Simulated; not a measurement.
# O2Sr4Zr4Bi4, RPBE: a self-consistent calculation at fixed positions

Program: an electronic-structure code (development build), plane waves with its own PAW datasets. The cell is a known structure type with other elements put in, then strained and with its atoms displaced. It was generated, and needn't be a real material.

## Input

Lengths are in Å, energies in eV and positions fractional. Keys for the starting density, mixing and convergence are left out.

```yaml
crystal:
  lattice:
    - [2.421513, 4.019572, -0.062556]
    - [-2.350333, 3.978476, -0.08575]
    - [0.097051, -0.358275, 20.210309]
  atoms:
    - { symbol: O, position: [0.328073, 0.311555, 0.74995] }
    - { symbol: O, position: [0.682214, 0.670929, 0.252364] }
    - { symbol: Sr, position: [0.007938, 0.000698, 6.3e-05] }
    - { symbol: Sr, position: [0.013815, 0.990057, 0.500085] }
    - { symbol: Zr, position: [0.331532, 0.329235, 0.642579] }
    - { symbol: Zr, position: [0.655688, 0.680472, 0.151858] }
    - { symbol: Zr, position: [0.318234, 0.353264, 0.852009] }
    - { symbol: Zr, position: [0.664401, 0.67145, 0.351278] }
    - { symbol: Bi, position: [0.343979, 0.330964, 0.387265] }
    - { symbol: Bi, position: [0.66624, 0.665605, 0.88927] }
    - { symbol: Bi, position: [0.336972, 0.320865, 0.113059] }
    - { symbol: Bi, position: [0.67053, 0.65498, 0.610149] }
    - { symbol: Sr, position: [0.980835, 0.00083, 0.250077] }
    - { symbol: Sr, position: [0.005204, 0.000856, 0.751123] }
kpoints:
  mp_grid: { grid: [4, 5, 1], shift: [0.0, 0.5, 0.5] }
magnetization:
  spin_polarized: false
scf:
  occupations: { method: fermi_dirac }
  lower_state_search: "off"
hamiltonian:
  pseudopotentials: { kind: paw }
  xc: rpbe
basis:
  ecutwfc: 420
```

## Result

- Free energy: -81758.6966 eV per cell, -5839.9069 eV per atom (its zero depends on the PAW datasets)
- Energy extrapolated to zero smearing: -81758.4217 eV per cell
- Valence electrons: 160
- k-points at the start of the run: 11
- Spin: not polarised

Electrons near each atom are the smooth valence density's integral over a sphere (radii in Å: O 0.95, Sr 1.40, Zr 1.40, Bi 1.40). The spheres may overlap, only waves up to 11 Å⁻¹ are summed, and the values aren't ionic charges.

| Atom | Electrons |
|---|---|
| O 1 | 5.68 |
| O 2 | 5.76 |
| Sr 3 | 8.01 |
| Sr 4 | 8.02 |
| Zr 5 | 10.18 |
| Zr 6 | 10.29 |
| Zr 7 | 10.25 |
| Zr 8 | 10.32 |
| Bi 9 | 13.14 |
| Bi 10 | 13.14 |
| Bi 11 | 13.13 |
| Bi 12 | 13.15 |
| Sr 13 | 8.12 |
| Sr 14 | 8.09 |

Long-wave Fourier components of the smooth valence density, as its integral over the cell times exp(-iG·r), in electrons:

| h k l | d, Å | Re | Im |
|---|---|---|---|
| 0 0 1 | 20.199 | -0.59 | -0.79 |
| 0 0 2 | 10.100 | -14.8 | 0.24 |
| 0 0 3 | 6.733 | -0.70 | 2.41 |
| 0 0 4 | 5.050 | -35.3 | -1.14 |
| 1 0 0 | 4.129 | -16.8 | -0.30 |
| 0 1 0 | 4.065 | -15.7 | -0.01 |
| 1 0 -1 | 4.053 | -8.62 | -2.06 |
| 0 0 5 | 4.040 | 2.01 | 1.79 |
| 1 0 1 | 4.038 | 9.63 | 1.33 |
| 0 1 -1 | 4.006 | -7.10 | 1.56 |
| 1 1 0 | 3.997 | -17.7 | -0.37 |
| 0 1 1 | 3.965 | 8.61 | -1.25 |
| 1 1 -1 | 3.948 | 4.91 | -0.92 |
| 1 1 1 | 3.894 | -5.79 | 0.32 |

This state isn't known to be the ground state.
